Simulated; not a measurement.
# K2As2Sn2, PBE: a self-consistent calculation at fixed positions

Program: an electronic-structure code (development build), plane waves with its own PAW datasets. The cell is a slab in vacuum. It was generated, and needn't be a real material.

## Input

Lengths are in Å, energies in eV and positions fractional. Keys for the starting density, mixing and convergence are left out.

```yaml
crystal:
  lattice:
    - [7.100928, 0.0, 0.0]
    - [-0.204596, 12.840678, 0.0]
    - [0.0, 0.0, 14.062734]
  atoms:
    - { symbol: K, position: [0.408014, 0.002333, 0.07355] }
    - { symbol: K, position: [0.089475, 0.498373, 0.069531] }
    - { symbol: As, position: [0.430922, 0.668271, 0.073398] }
    - { symbol: As, position: [0.086578, 0.166318, 0.073235] }
    - { symbol: Sn, position: [0.746465, 0.274533, 0.074117] }
    - { symbol: Sn, position: [0.747895, 0.768195, 0.068121] }
kpoints:
  mp_grid: { grid: [3, 2, 1], shift: [0.0, 0.0, 0.0] }
magnetization:
  spin_polarized: false
scf:
  occupations: { method: fermi_dirac }
  lower_state_search: "off"
hamiltonian:
  pseudopotentials: { kind: paw }
  xc: pbe
basis:
  ecutwfc: 420
```

## Result

- Free energy: -24833.5712 eV per cell, -4138.9285 eV per atom (its zero depends on the PAW datasets)
- Energy extrapolated to zero smearing: -24833.5630 eV per cell
- Valence electrons: 76
- k-points at the start of the run: 4
- Spin: not polarised

Electrons near each atom are the smooth valence density's integral over a sphere (radii in Å: K 1.40, As 1.40, Sn 1.40). The spheres may overlap, only waves up to 11 Å⁻¹ are summed, and the values aren't ionic charges.

| Atom | Electrons |
|---|---|
| K 1 | 7.79 |
| K 2 | 7.79 |
| As 3 | 13.80 |
| As 4 | 13.70 |
| Sn 5 | 12.01 |
| Sn 6 | 12.10 |

Long-wave Fourier components of the smooth valence density, as the integral over the cell of the density times exp(-iG·r), in electrons:

| h k l | d, Å | Re | Im |
|---|---|---|---|
| 0 0 1 | 14.063 | 66.4 | -32.3 |
| 0 1 0 | 12.841 | -0.37 | -0.03 |
| 0 1 1 | 9.482 | -0.82 | 0.22 |
| 0 1 -1 | 9.482 | 0.06 | 0.14 |
| 1 0 0 | 7.100 | -1.07 | 3.52 |
| 0 0 2 | 7.031 | 41.9 | -53.5 |
| 0 2 0 | 6.420 | -22.6 | -17.4 |
| 1 0 1 | 6.338 | 0.38 | 3.69 |
| 1 0 -1 | 6.338 | -2.13 | 2.46 |
| 1 -1 0 | 6.256 | 1.03 | 19.7 |
| 1 1 0 | 6.172 | -1.55 | -22.2 |
| 0 1 2 | 6.167 | -0.95 | 0.78 |
| 0 1 -2 | 6.167 | 0.16 | 0.56 |
| 0 2 1 | 5.840 | -27.4 | -5.58 |

This state isn't known to be the ground state.
